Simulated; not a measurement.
# I6Rh2, a composed functional: a self-consistent calculation at fixed positions

Program: an electronic-structure code (development build), plane waves with its own PAW datasets. The cell is a known structure type with other elements put in, then strained and with its atoms displaced. It was generated, and needn't be a real material.

## Input

Lengths are in Å, energies in eV and positions fractional. Keys for the starting density, mixing and convergence are left out.

```yaml
crystal:
  lattice:
    - [6.951217, -0.024124, -0.009785]
    - [3.496631, -6.030568, -0.039673]
    - [2.252132, -0.045829, -6.591804]
  atoms:
    - { symbol: I, position: [0.417582, 0.66179, 0.229058] }
    - { symbol: I, position: [0.929141, 0.656988, 0.778067] }
    - { symbol: I, position: [0.580259, 0.339464, 0.771743] }
    - { symbol: I, position: [0.067673, 0.347818, 0.237959] }
    - { symbol: Rh, position: [0.182193, 0.657469, 0.996406] }
    - { symbol: Rh, position: [0.817534, 0.35173, 0.994741] }
    - { symbol: I, position: [0.230024, 0.000833, 0.774829] }
    - { symbol: I, position: [0.767033, 0.003296, 0.216195] }
kpoints:
  mp_grid: { grid: [3, 3, 3], shift: [0.5, 0.0, 0.5] }
magnetization:
  spin_polarized: false
scf:
  occupations: { method: fermi_dirac }
  lower_state_search: "off"
hamiltonian:
  pseudopotentials: { kind: paw }
  xc: { exchange: { b88: 0.36, rpw86: 0.64 }, correlation: pbe }
basis:
  ecutwfc: 420
```

## Result

- Free energy: -58203.2258 eV per cell, -7275.4032 eV per atom (its zero depends on the PAW datasets)
- Energy extrapolated to zero smearing: -58203.2167 eV per cell
- Valence electrons: 136
- k-points at the start of the run: 14
- Spin: not polarised

Electrons near each atom are the smooth valence density's integral over a sphere (radii in Å: I 1.40, Rh 1.40). The spheres may overlap, only waves up to 11 Å⁻¹ are summed, and the values aren't ionic charges.

| Atom | Electrons |
|---|---|
| I 1 | 15.07 |
| I 2 | 15.07 |
| I 3 | 15.07 |
| I 4 | 15.04 |
| Rh 5 | 16.17 |
| Rh 6 | 16.15 |
| I 7 | 15.04 |
| I 8 | 15.04 |

Long-wave Fourier components of the smooth valence density, as its integral over the cell times exp(-iG·r), in electrons:

| h k l | d, Å | Re | Im |
|---|---|---|---|
| 0 0 1 | 6.588 | 43.8 | 0.79 |
| 0 1 0 | 6.018 | -19.8 | 0.42 |
| 1 1 0 | 5.777 | 19.1 | -0.24 |
| 1 0 0 | 5.763 | 16.5 | 0.13 |
| 1 1 1 | 5.149 | 15.3 | 1.62 |
| 1 0 1 | 5.100 | 14.1 | 1.62 |
| 0 1 1 | 4.469 | -13.8 | 1.47 |
| 0 1 -1 | 4.418 | -14.7 | 1.40 |
| 1 0 -1 | 3.839 | 9.04 | 1.00 |
| 1 1 -1 | 3.827 | 13.5 | 0.53 |
| 1 2 0 | 3.429 | -20.4 | 1.26 |
| 1 -1 0 | 3.420 | -23.3 | -0.72 |
| 2 1 1 | 3.418 | 16.5 | 0.27 |
| 1 1 2 | 3.305 | 11.2 | -0.96 |

This state isn't known to be the ground state.
